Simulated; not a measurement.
# B2V, r2SCAN: a self-consistent calculation at fixed positions

Program: an electronic-structure code (development build), plane waves with its own PAW datasets. The cell is a known structure type with other elements put in, then strained and with its atoms displaced. It was generated, and needn't be a real material.

## Input

Lengths are in Å, energies in eV and positions fractional. Keys for the starting density, mixing and convergence are left out.

```yaml
crystal:
  lattice:
    - [3.074102, -0.001741, 0.000455]
    - [-1.538559, 2.660662, -0.000902]
    - [0.000478, -0.000819, 3.237952]
  atoms:
    - { symbol: B, position: [0.334932, 0.660808, 0.502314] }
    - { symbol: B, position: [0.672038, 0.358952, 0.520554] }
    - { symbol: V, position: [0.020252, 0.999686, 0.991037] }
kpoints:
  mp_grid: { grid: [7, 7, 6], shift: [0.5, 0.5, 0.5] }
magnetization:
  spin_polarized: false
scf:
  occupations: { method: cold, width: 0.0132 }
  lower_state_search: "off"
hamiltonian:
  pseudopotentials: { kind: paw }
  xc: r2scan
basis:
  ecutwfc: 500
```

## Result

- Free energy: -3232.0657 eV per cell, -1077.3552 eV per atom (its zero depends on the PAW datasets)
- Energy extrapolated to zero smearing: -3232.0657 eV per cell
- Valence electrons: 19
- k-points at the start of the run: 147
- Spin: not polarised

Electrons near each atom are the smooth valence density's integral over a sphere (radii in Å: B 1.15, V 1.40). The spheres may overlap, only waves up to 11 Å⁻¹ are summed, and the values aren't ionic charges.

| Atom | Electrons |
|---|---|
| B 1 | 3.30 |
| B 2 | 3.32 |
| V 3 | 12.45 |

Long-wave Fourier components of the smooth valence density, as the integral over the cell of the density times exp(-iG·r), in electrons:

| h k l | d, Å | Re | Im |
|---|---|---|---|
| 0 0 1 | 3.238 | 5.70 | 0.74 |
| 1 -1 0 | 2.663 | 6.52 | -1.03 |
| 1 0 0 | 2.660 | 6.36 | -0.94 |
| 0 1 0 | 2.660 | 6.19 | 0.11 |
| 1 -1 1 | 2.057 | 6.35 | -0.44 |
| 1 -1 -1 | 2.056 | 6.13 | -1.03 |
| 0 1 -1 | 2.056 | 6.48 | -0.31 |
| 1 0 1 | 2.055 | 6.33 | -0.46 |
| 1 0 -1 | 2.055 | 6.36 | -1.03 |
| 0 1 1 | 2.055 | 6.58 | 0.24 |
| 0 0 2 | 1.619 | 4.51 | 0.40 |
| 2 -1 0 | 1.537 | 3.79 | -0.96 |
| 1 -2 0 | 1.537 | 3.90 | -0.48 |
| 1 1 0 | 1.535 | 3.94 | -0.49 |

This state isn't known to be the ground state.
